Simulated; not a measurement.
# H, LDA: a self-consistent calculation at fixed positions

Program: an electronic-structure code (development build), plane waves with its own PAW datasets. The cell is a known structure type with other elements put in, at an estimated volume. It was generated, and needn't be a real material.

## Input

Lengths are in Å, energies in eV and positions fractional. Keys for the starting density, mixing and convergence are left out.

```yaml
crystal:
  lattice:
    - [-1.204764, 1.204764, 1.204764]
    - [1.204764, -1.204764, 1.204764]
    - [1.204764, 1.204764, -1.204764]
  atoms:
    - { symbol: H, position: [0.0, 0.0, 0.0] }
kpoints:
  mp_grid: { grid: [10, 10, 10], shift: [0.5, 0.5, 0.5] }
magnetization:
  spin_polarized: false
scf:
  occupations: { method: fermi_dirac, width: 0.073 }
  lower_state_search: "off"
hamiltonian:
  pseudopotentials: { kind: paw }
  xc: lda
basis:
  ecutwfc: 420
```

## Result

- Free energy: -14.0251 eV per cell, -14.0251 eV per atom (its zero depends on the PAW datasets)
- Energy extrapolated to zero smearing: -14.0234 eV per cell
- Valence electrons: 1
- k-points at the start of the run: 44
- Spin: not polarised

Electrons near each atom are the smooth valence density's integral over a sphere (radii in Å: H 0.66). The spheres may overlap, only waves up to 11 Å⁻¹ are summed, and the values aren't ionic charges.

| Atom | Electrons |
|---|---|
| H 1 | 0.39 |

Long-wave Fourier components of the smooth valence density, as its integral over the cell times exp(-iG·r), in electrons:

| h k l | d, Å | Re | Im |
|---|---|---|---|
| 0 0 1 | 1.704 | 0.19 | 0.00 |
| 0 1 0 | 1.704 | 0.19 | 0.00 |
| 0 1 -1 | 1.704 | 0.19 | 0.00 |
| 1 0 0 | 1.704 | 0.19 | 0.00 |
| 1 0 -1 | 1.704 | 0.19 | 0.00 |
| 1 -1 0 | 1.704 | 0.19 | 0.00 |
| 1 1 -1 | 1.205 | 0.08 | 0.00 |
| 1 -1 1 | 1.205 | 0.08 | 0.00 |
| 1 -1 -1 | 1.205 | 0.08 | 0.00 |
| 0 1 1 | 0.984 | 0.05 | 0.00 |
| 0 1 -2 | 0.984 | 0.05 | 0.00 |
| 0 2 -1 | 0.984 | 0.05 | 0.00 |
| 1 0 1 | 0.984 | 0.05 | 0.00 |
| 1 0 -2 | 0.984 | 0.05 | 0.00 |

This state isn't known to be the ground state.
